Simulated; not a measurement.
# Cs4Pt4Si4, r2SCAN with spin-orbit coupling: a self-consistent calculation at fixed positions

Program: an electronic-structure code (development build), plane waves with its own PAW datasets. The cell is a known structure type with other elements put in, at an estimated volume. It was generated, and needn't be a real material.

## Input

Lengths are in Å, energies in eV and positions fractional. Keys for the starting density, mixing and convergence are left out.

```yaml
crystal:
  lattice:
    - [7.504626, 0.0, 0.0]
    - [0.0, 4.468126, 0.0]
    - [0.0, 0.0, 8.61083]
  atoms:
    - { symbol: Cs, position: [0.0264, 0.25, 0.1687] }
    - { symbol: Cs, position: [0.4736, 0.75, 0.6687] }
    - { symbol: Cs, position: [0.5264, 0.25, 0.3313] }
    - { symbol: Cs, position: [0.9736, 0.75, 0.8313] }
    - { symbol: Pt, position: [0.1506, 0.25, 0.5637] }
    - { symbol: Pt, position: [0.3494, 0.75, 0.0637] }
    - { symbol: Pt, position: [0.6506, 0.25, 0.9363] }
    - { symbol: Pt, position: [0.8494, 0.75, 0.4363] }
    - { symbol: Si, position: [0.7706, 0.25, 0.6308] }
    - { symbol: Si, position: [0.7294, 0.75, 0.1308] }
    - { symbol: Si, position: [0.2706, 0.25, 0.8692] }
    - { symbol: Si, position: [0.2294, 0.75, 0.3692] }
kpoints:
  mp_grid: { grid: [3, 4, 2], shift: [0.5, 0.0, 0.0] }
magnetization:
  noncollinear: true
  spin_orbit: true
scf:
  occupations: { method: fermi_dirac, width: 0.0756 }
hamiltonian:
  pseudopotentials: { kind: paw_fr }
  xc: r2scan
basis:
  ecutwfc: 500
```

## Result

- Free energy: -75288.4389 eV per cell, -6274.0366 eV per atom (its zero depends on the PAW datasets)
- Energy extrapolated to zero smearing: -75288.3529 eV per cell
- Valence electrons: 124
- k-points at the start of the run: 12
- Spin: spinor wavefunctions, with every site's spin moment under 0.01 μB

Electrons near each atom are the smooth valence density's integral over a sphere (radii in Å: Cs 1.40, Pt 1.40, Si 1.40). The spheres may overlap, only waves up to 11 Å⁻¹ are summed, and the values aren't ionic charges.

| Atom | Electrons |
|---|---|
| Cs 1 | 6.79 |
| Cs 2 | 6.79 |
| Cs 3 | 6.79 |
| Cs 4 | 6.79 |
| Pt 5 | 16.79 |
| Pt 6 | 16.79 |
| Pt 7 | 16.79 |
| Pt 8 | 16.79 |
| Si 9 | 2.98 |
| Si 10 | 2.98 |
| Si 11 | 2.98 |
| Si 12 | 2.98 |

Long-wave Fourier components of the smooth valence density, as its integral over the cell times exp(-iG·r), in electrons:

| h k l | d, Å | Re | Im |
|---|---|---|---|
| 1 0 1 | 5.657 | -22.2 | 0.00 |
| 1 0 -1 | 5.657 | -22.2 | 0.00 |
| 0 0 2 | 4.305 | 27.8 | 0.00 |
| 0 1 1 | 3.966 | 10.2 | 0.00 |
| 0 1 -1 | 3.966 | -10.2 | 0.00 |
| 2 0 0 | 3.752 | -6.92 | 0.00 |
| 1 0 2 | 3.735 | -25.9 | 0.00 |
| 1 0 -2 | 3.735 | 25.9 | 0.00 |
| 1 1 1 | 3.506 | 31.7 | 0.00 |
| 1 1 -1 | 3.506 | 31.7 | 0.00 |
| 1 -1 1 | 3.506 | -31.7 | 0.00 |
| 1 -1 -1 | 3.506 | -31.7 | 0.00 |
| 2 0 1 | 3.440 | 12.8 | 0.00 |
| 2 0 -1 | 3.440 | -12.8 | 0.00 |

This state isn't known to be the ground state.
